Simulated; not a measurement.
# SrO3Ge, r2SCAN: a self-consistent calculation at fixed positions

Program: an electronic-structure code (development build), plane waves with its own PAW datasets. The cell is a crystal's, with a point defect. It was generated, and needn't be a real material.

## Input

Lengths are in Å, energies in eV and positions fractional. Keys for the starting density, mixing and convergence are left out.

```yaml
crystal:
  lattice:
    - [3.769783, -0.019332, 0.009397]
    - [-0.019332, 3.775995, -0.012437]
    - [0.009397, -0.012437, 3.769885]
  atoms:
    - { symbol: Sr, position: [0.030488, 0.995898, 0.996293] }
    - { symbol: O, position: [0.502307, 0.482008, 0.528921] }
    - { symbol: O, position: [0.017459, 0.500585, 0.495446] }
    - { symbol: O, position: [0.521529, 0.998003, 0.502275] }
    - { symbol: Ge, position: [0.496346, 0.495316, 0.978006] }
kpoints:
  mp_grid: { grid: [5, 5, 5], shift: [0.0, 0.5, 0.5] }
magnetization:
  spin_polarized: false
scf:
  occupations: { method: cold, width: 0.0289 }
  lower_state_search: "off"
hamiltonian:
  pseudopotentials: { kind: paw }
  xc: r2scan
basis:
  ecutwfc: 500
```

## Result

- Free energy: -9554.2142 eV per cell, -1910.8428 eV per atom (its zero depends on the PAW datasets)
- Energy extrapolated to zero smearing: -9554.2141 eV per cell
- Valence electrons: 42
- k-points at the start of the run: 63
- Spin: not polarised

Electrons near each atom are the smooth valence density's integral over a sphere (radii in Å: Sr 1.40, O 0.95, Ge 1.40). The spheres may overlap, only waves up to 11 Å⁻¹ are summed, and the values aren't ionic charges.

| Atom | Electrons |
|---|---|
| Sr 1 | 8.41 |
| O 2 | 5.72 |
| O 3 | 5.55 |
| O 4 | 5.52 |
| Ge 5 | 13.90 |

Long-wave Fourier components of the smooth valence density, as the integral over the cell of the density times exp(-iG·r), in electrons:

| h k l | d, Å | Re | Im |
|---|---|---|---|
| 0 1 0 | 3.776 | -9.64 | -0.61 |
| 0 0 1 | 3.770 | 1.81 | 2.37 |
| 1 0 0 | 3.770 | -9.69 | -1.18 |
| 1 -1 0 | 2.681 | 8.77 | -0.38 |
| 0 1 -1 | 2.676 | -1.17 | 1.87 |
| 1 0 1 | 2.672 | -1.21 | -3.15 |
| 0 1 1 | 2.659 | -0.97 | -1.44 |
| 1 0 -1 | 2.659 | -1.25 | 0.87 |
| 1 1 0 | 2.654 | 8.71 | 1.15 |
| 1 -1 1 | 2.193 | 14.1 | 0.70 |
| 1 -1 -1 | 2.177 | 13.7 | -2.83 |
| 1 1 -1 | 2.171 | 13.9 | -2.88 |
| 1 1 1 | 2.169 | 13.7 | 0.64 |
| 0 2 0 | 1.888 | 17.2 | 1.20 |

This state isn't known to be the ground state.
